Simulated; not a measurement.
# Cr10Rh2Sb4, PBE: a self-consistent calculation at fixed positions

Program: an electronic-structure code (development build), plane waves with its own PAW datasets. The cell is a known structure type with other elements put in, at an estimated volume. It was generated, and needn't be a real material.

## Input

Lengths are in Å, energies in eV and positions fractional. Keys for the starting density, mixing and convergence are left out.

```yaml
crystal:
  lattice:
    - [0.0, 0.0, 5.230726]
    - [5.160839, -5.160839, 2.615363]
    - [5.160839, 5.160839, -2.615363]
  atoms:
    - { symbol: Cr, position: [0.2105, 0.8587, 0.2797] }
    - { symbol: Cr, position: [0.0692, 0.7203, 0.8587] }
    - { symbol: Cr, position: [0.7895, 0.1413, 0.7203] }
    - { symbol: Cr, position: [0.9308, 0.2797, 0.1413] }
    - { symbol: Cr, position: [0.2895, 0.2797, 0.8587] }
    - { symbol: Cr, position: [0.4308, 0.8587, 0.7203] }
    - { symbol: Cr, position: [0.7105, 0.7203, 0.1413] }
    - { symbol: Cr, position: [0.5692, 0.1413, 0.2797] }
    - { symbol: Cr, position: [0.75, 0.5, 0.5] }
    - { symbol: Cr, position: [0.25, 0.5, 0.5] }
    - { symbol: Rh, position: [0.25, 0.0, 0.0] }
    - { symbol: Rh, position: [0.75, 0.0, 0.0] }
    - { symbol: Sb, position: [0.6635, 0.5, 0.827] }
    - { symbol: Sb, position: [0.1635, 0.173, 0.5] }
    - { symbol: Sb, position: [0.3365, 0.5, 0.173] }
    - { symbol: Sb, position: [0.8365, 0.827, 0.5] }
kpoints:
  mp_grid: { grid: [4, 3, 3], shift: [0.0, 0.5, 0.5] }
magnetization:
  spin_polarized: false
scf:
  occupations: { method: gaussian, width: 0.2129 }
  lower_state_search: "off"
hamiltonian:
  pseudopotentials: { kind: paw }
  xc: pbe
basis:
  ecutwfc: 420
```

## Result

- Free energy: -72511.9416 eV per cell, -4531.9964 eV per atom (its zero depends on the PAW datasets)
- Energy extrapolated to zero smearing: -72511.6134 eV per cell
- Valence electrons: 234
- k-points at the start of the run: 14
- Spin: not polarised

Electrons near each atom are the smooth valence density's integral over a sphere (radii in Å: Cr 1.40, Rh 1.40, Sb 1.40). The spheres may overlap, only waves up to 11 Å⁻¹ are summed, and the values aren't ionic charges.

| Atom | Electrons |
|---|---|
| Cr 1 | 13.14 |
| Cr 2 | 13.14 |
| Cr 3 | 13.14 |
| Cr 4 | 13.14 |
| Cr 5 | 13.14 |
| Cr 6 | 13.14 |
| Cr 7 | 13.14 |
| Cr 8 | 13.14 |
| Cr 9 | 13.27 |
| Cr 10 | 13.27 |
| Rh 11 | 16.45 |
| Rh 12 | 16.45 |
| Sb 13 | 13.24 |
| Sb 14 | 13.24 |
| Sb 15 | 13.24 |
| Sb 16 | 13.24 |

Long-wave Fourier components of the smooth valence density, as its integral over the cell times exp(-iG·r), in electrons:

| h k l | d, Å | Re | Im |
|---|---|---|---|
| 0 0 1 | 7.298 | 14.0 | 0.00 |
| 0 1 0 | 7.298 | 14.0 | 0.00 |
| 0 1 1 | 5.161 | 19.0 | 0.00 |
| 0 1 -1 | 5.161 | 19.0 | 0.00 |
| 0 0 2 | 3.649 | 6.81 | 0.00 |
| 0 2 0 | 3.649 | 6.81 | 0.00 |
| 1 0 1 | 3.461 | -7.90 | 0.00 |
| 1 0 -2 | 3.461 | 7.90 | 0.00 |
| 1 1 1 | 3.461 | 7.90 | 0.00 |
| 1 1 -2 | 3.461 | -7.90 | 0.00 |
| 1 2 0 | 3.461 | -7.90 | 0.00 |
| 1 2 -1 | 3.461 | 7.90 | 0.00 |
| 1 -1 0 | 3.461 | 7.90 | 0.00 |
| 1 -1 -1 | 3.461 | -7.90 | 0.00 |

This state isn't known to be the ground state.
